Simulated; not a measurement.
# O2, r2SCAN: a self-consistent calculation at fixed positions

Program: an electronic-structure code (development build), plane waves with its own PAW datasets. The system is an isolated atom, molecule or cluster in a periodic box.

## Input

Lengths are in Å, energies in eV and positions fractional. Keys for the starting density, mixing and convergence are left out.

```yaml
crystal:
  lattice:
    - [12.106212, 0.0, 0.0]
    - [0.0, 11.100135, 0.0]
    - [0.0, 0.0, 9.014262]
  atoms:
    - { symbol: O, position: [0.573791, 0.69938, 0.209077] }
    - { symbol: O, position: [0.472607, 0.697418, 0.255909] }
kpoints:
  mp_grid: { grid: [1, 1, 1], shift: [0.0, 0.0, 0.0] }
magnetization:
  spin_polarized: false
scf:
  occupations: { method: cold, width: 0.0146 }
  lower_state_search: "off"
hamiltonian:
  pseudopotentials: { kind: paw }
  xc: r2scan
basis:
  ecutwfc: 500
```

## Result

- Free energy: -1130.0433 eV per cell, -565.0216 eV per atom (its zero depends on the PAW datasets)
- Energy extrapolated to zero smearing: -1130.0401 eV per cell
- Valence electrons: 12
- k-points at the start of the run: 1
- Spin: not polarised

Electrons near each atom are the smooth valence density's integral over a sphere (radii in Å: O 0.95). The spheres may overlap, only waves up to 11 Å⁻¹ are summed, and the values aren't ionic charges.

| Atom | Electrons |
|---|---|
| O 1 | 5.65 |
| O 2 | 5.65 |

Long-wave Fourier components of the smooth valence density, as its integral over the cell times exp(-iG·r), in electrons:

| h k l | d, Å | Re | Im |
|---|---|---|---|
| 1 0 0 | 12.106 | -11.0 | 1.62 |
| 0 1 0 | 11.100 | -3.72 | 11.1 |
| 0 0 1 | 9.014 | 1.25 | -11.3 |
| 1 1 0 | 8.182 | 1.92 | -10.6 |
| 1 -1 0 | 8.182 | 4.91 | 9.67 |
| 1 0 1 | 7.230 | 0.40 | 11.1 |
| 1 0 -1 | 7.230 | -2.54 | -9.71 |
| 0 1 1 | 6.997 | 10.1 | 4.66 |
| 0 1 -1 | 6.997 | -10.8 | -2.35 |
| 1 1 1 | 6.058 | -10.3 | -3.06 |
| 1 1 -1 | 6.058 | 9.72 | 0.67 |
| 1 -1 1 | 6.058 | 10.1 | -3.80 |
| 1 -1 -1 | 6.058 | -8.20 | 5.37 |
| 2 0 0 | 6.053 | 8.41 | -2.52 |

This state isn't known to be the ground state.
